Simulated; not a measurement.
# Nb2S2, PBE: a self-consistent calculation at fixed positions

Program: an electronic-structure code (development build), plane waves with its own PAW datasets. The cell is a known structure type with other elements put in, at an estimated volume. It was generated, and needn't be a real material.

## Input

Lengths are in Å, energies in eV and positions fractional. Keys for the starting density, mixing and convergence are left out.

```yaml
crystal:
  lattice:
    - [3.49737481, 0.0, 0.0]
    - [-1.74868791, 3.02882006, 0.0]
    - [0.0, 0.0, 6.05066679]
  atoms:
    - { symbol: Nb, position: [0.0, 0.0, 0.0], spin: 1, spin_axis: [1.0, 0.0, 0.0] }
    - { symbol: Nb, position: [0.0, 0.0, 0.5], spin: 1, spin_axis: [1.0, 0.0, 0.0] }
    - { symbol: S, position: [0.33333, 0.66667, 0.25] }
    - { symbol: S, position: [0.66666, 0.33333, 0.75] }
kpoints:
  mp_grid: { grid: [6, 6, 3], shift: [0.0, 0.0, 0.0] }
magnetization:
  noncollinear: true
  spin_orbit: false
  spin_spiral: { q: [0.132, 0.121, 0.025] }
scf:
  occupations: { method: fermi_dirac }
hamiltonian:
  pseudopotentials: { kind: paw }
  xc: pbe
basis:
  ecutwfc: 420
```

## Result

- Free energy: -10912.0564 eV per cell, -2728.0141 eV per atom (its zero depends on the PAW datasets)
- Energy extrapolated to zero smearing: -10912.0164 eV per cell
- Valence electrons: 38
- k-points at the start of the run: 56
- Spin: spinor wavefunctions, with every site's spin moment under 0.01 μB

Electrons near each atom are the smooth valence density's integral over a sphere (radii in Å: Nb 1.40, S 1.32). The spheres may overlap, only waves up to 11 Å⁻¹ are summed, and the values aren't ionic charges.

| Atom | Electrons |
|---|---|
| Nb 1 | 11.53 |
| Nb 2 | 11.53 |
| S 3 | 5.75 |
| S 4 | 5.75 |

Long-wave Fourier components of the smooth valence density, as its integral over the cell times exp(-iG·r), in electrons:

| h k l | d, Å | Re | Im |
|---|---|---|---|
| 0 1 0 | 3.029 | 11.1 | 0.00 |
| 1 -1 0 | 3.029 | 11.1 | 0.00 |
| 1 0 0 | 3.029 | 11.1 | 0.00 |
| 0 0 2 | 3.025 | 8.39 | 0.00 |
| 0 1 1 | 2.708 | 3.69 | 0.00 |
| 0 1 -1 | 2.708 | -3.69 | 0.00 |
| 1 -1 1 | 2.708 | 3.69 | 0.00 |
| 1 -1 -1 | 2.708 | -3.69 | 0.00 |
| 1 0 1 | 2.708 | -3.69 | 0.00 |
| 1 0 -1 | 2.708 | 3.69 | 0.00 |
| 0 1 2 | 2.140 | 9.47 | 0.00 |
| 0 1 -2 | 2.140 | 9.47 | 0.00 |
| 1 0 2 | 2.140 | 9.47 | 0.00 |
| 1 0 -2 | 2.140 | 9.47 | 0.00 |

This state isn't known to be the ground state.
